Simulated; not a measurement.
# Cd2Se2S, PBE: a self-consistent calculation at fixed positions

Program: an electronic-structure code (development build), plane waves with its own PAW datasets. The cell is a crystal's, with a point defect. It was generated, and needn't be a real material.

## Input

Lengths are in Å, energies in eV and positions fractional. Keys for the starting density, mixing and convergence are left out.

```yaml
crystal:
  lattice:
    - [-3.154553, 0.009743, 3.022662]
    - [3.235012, 0.019305, 3.103121]
    - [0.009562, 6.383997, 0.029048]
  atoms:
    - { symbol: Cd, position: [0.035567, 0.092164, 0.013734] }
    - { symbol: Cd, position: [0.559342, 0.568613, 0.498555] }
    - { symbol: Se, position: [0.870149, 0.954592, 0.502398] }
    - { symbol: Se, position: [0.554179, 0.502904, 0.000263] }
    - { symbol: S, position: [0.992309, 0.538609, 0.763297] }
kpoints:
  mp_grid: { grid: [4, 4, 3], shift: [0.0, 0.5, 0.0] }
magnetization:
  spin_polarized: false
scf:
  occupations: { method: fermi_dirac }
  lower_state_search: "off"
hamiltonian:
  pseudopotentials: { kind: paw }
  xc: pbe
basis:
  ecutwfc: 420
```

## Result

- Free energy: -28346.7067 eV per cell, -5669.3413 eV per atom (its zero depends on the PAW datasets)
- Energy extrapolated to zero smearing: -28346.6569 eV per cell
- Valence electrons: 78
- k-points at the start of the run: 24
- Spin: not polarised

Electrons near each atom are the smooth valence density's integral over a sphere (radii in Å: Cd 1.40, Se 1.40, S 1.32). The spheres may overlap, only waves up to 11 Å⁻¹ are summed, and the values aren't ionic charges.

| Atom | Electrons |
|---|---|
| Cd 1 | 18.57 |
| Cd 2 | 18.97 |
| Se 3 | 15.22 |
| Se 4 | 14.90 |
| S 5 | 5.30 |

Long-wave Fourier components of the smooth valence density, as its integral over the cell times exp(-iG·r), in electrons:

| h k l | d, Å | Re | Im |
|---|---|---|---|
| 0 0 1 | 6.384 | 0.33 | 3.41 |
| 0 1 0 | 4.479 | -5.61 | 2.83 |
| 1 0 0 | 4.365 | 1.33 | 16.5 |
| 0 1 1 | 3.682 | 0.59 | -21.8 |
| 0 1 -1 | 3.651 | 3.52 | -13.6 |
| 1 0 1 | 3.611 | 8.55 | -11.2 |
| 1 0 -1 | 3.595 | 9.46 | -15.8 |
| 1 -1 0 | 3.194 | 44.7 | 7.01 |
| 0 0 2 | 3.192 | 47.4 | -2.03 |
| 1 1 0 | 3.062 | 31.5 | -13.1 |
| 1 -1 -1 | 2.860 | -1.08 | -1.65 |
| 1 -1 1 | 2.853 | 0.80 | -8.26 |
| 1 1 1 | 2.771 | 3.35 | -15.5 |
| 1 1 -1 | 2.751 | 6.24 | -9.72 |

This state isn't known to be the ground state.
